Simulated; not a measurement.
# Sr6Pt4, a composed functional: a self-consistent calculation at fixed positions

Program: an electronic-structure code (development build), plane waves with its own PAW datasets. The cell is a known structure type with other elements put in, at an estimated volume, with no exact symmetry. It was generated, and needn't be a real material.

## Input

Lengths are in Å, energies in eV and positions fractional. Keys for the starting density, mixing and convergence are left out.

```yaml
crystal:
  lattice:
    - [2.33465053, 4.01431349, 0.02269376]
    - [-2.23607023, 3.95739734, 0.11749408]
    - [-0.28348428, 0.24202869, 13.27080394]
  atoms:
    - { symbol: Sr, position: [0.007387, 0.015048, 0.248368] }
    - { symbol: Sr, position: [0.011058, 0.002204, 0.744956] }
    - { symbol: Pt, position: [0.350342, 0.317546, 0.139866] }
    - { symbol: Pt, position: [0.668804, 0.665192, 0.644868] }
    - { symbol: Pt, position: [0.33787, 0.316182, 0.356714] }
    - { symbol: Pt, position: [0.671535, 0.673329, 0.860403] }
    - { symbol: Sr, position: [0.349406, 0.346154, 0.931487] }
    - { symbol: Sr, position: [0.675249, 0.659226, 0.431392] }
    - { symbol: Sr, position: [0.32984, 0.34051, 0.567098] }
    - { symbol: Sr, position: [0.676728, 0.652995, 0.066985] }
kpoints:
  mp_grid: { grid: [5, 5, 2], shift: [0.0, 0.5, 0.0] }
magnetization:
  spin_polarized: false
scf:
  occupations: { method: cold, width: 0.0113 }
  lower_state_search: "off"
hamiltonian:
  pseudopotentials: { kind: paw }
  xc: { exchange: slater, correlation: lyp }
basis:
  ecutwfc: 420
```

## Result

- Free energy: -68966.0226 eV per cell, -6896.6023 eV per atom (its zero depends on the PAW datasets)
- Energy extrapolated to zero smearing: -68966.0226 eV per cell
- Valence electrons: 132
- k-points at the start of the run: 26
- Spin: not polarised

Electrons near each atom are the smooth valence density's integral over a sphere (radii in Å: Sr 1.40, Pt 1.40). The spheres may overlap, only waves up to 11 Å⁻¹ are summed, and the values aren't ionic charges.

| Atom | Electrons |
|---|---|
| Sr 1 | 8.22 |
| Sr 2 | 8.23 |
| Pt 3 | 17.15 |
| Pt 4 | 17.15 |
| Pt 5 | 17.14 |
| Pt 6 | 17.15 |
| Sr 7 | 8.38 |
| Sr 8 | 8.36 |
| Sr 9 | 8.35 |
| Sr 10 | 8.38 |

Long-wave Fourier components of the smooth valence density, as its integral over the cell times exp(-iG·r), in electrons:

| h k l | d, Å | Re | Im |
|---|---|---|---|
| 0 0 1 | 13.255 | 0.55 | 0.09 |
| 0 0 2 | 6.628 | -8.30 | -0.40 |
| 0 0 3 | 4.418 | 1.50 | -0.29 |
| 1 0 0 | 4.007 | -27.9 | 1.17 |
| 1 1 0 | 3.983 | -27.5 | -0.87 |
| 0 1 0 | 3.918 | -25.2 | -1.74 |
| 1 0 -1 | 3.856 | 25.0 | -0.12 |
| 1 1 1 | 3.853 | 26.3 | 1.23 |
| 1 0 1 | 3.815 | -27.6 | 2.05 |
| 0 1 1 | 3.814 | -29.2 | -1.24 |
| 1 1 -1 | 3.776 | -24.7 | 0.42 |
| 0 1 -1 | 3.703 | 27.9 | 1.92 |
| 1 1 2 | 3.470 | -11.8 | 0.01 |
| 1 0 -2 | 3.458 | -12.4 | 0.61 |

This state isn't known to be the ground state.
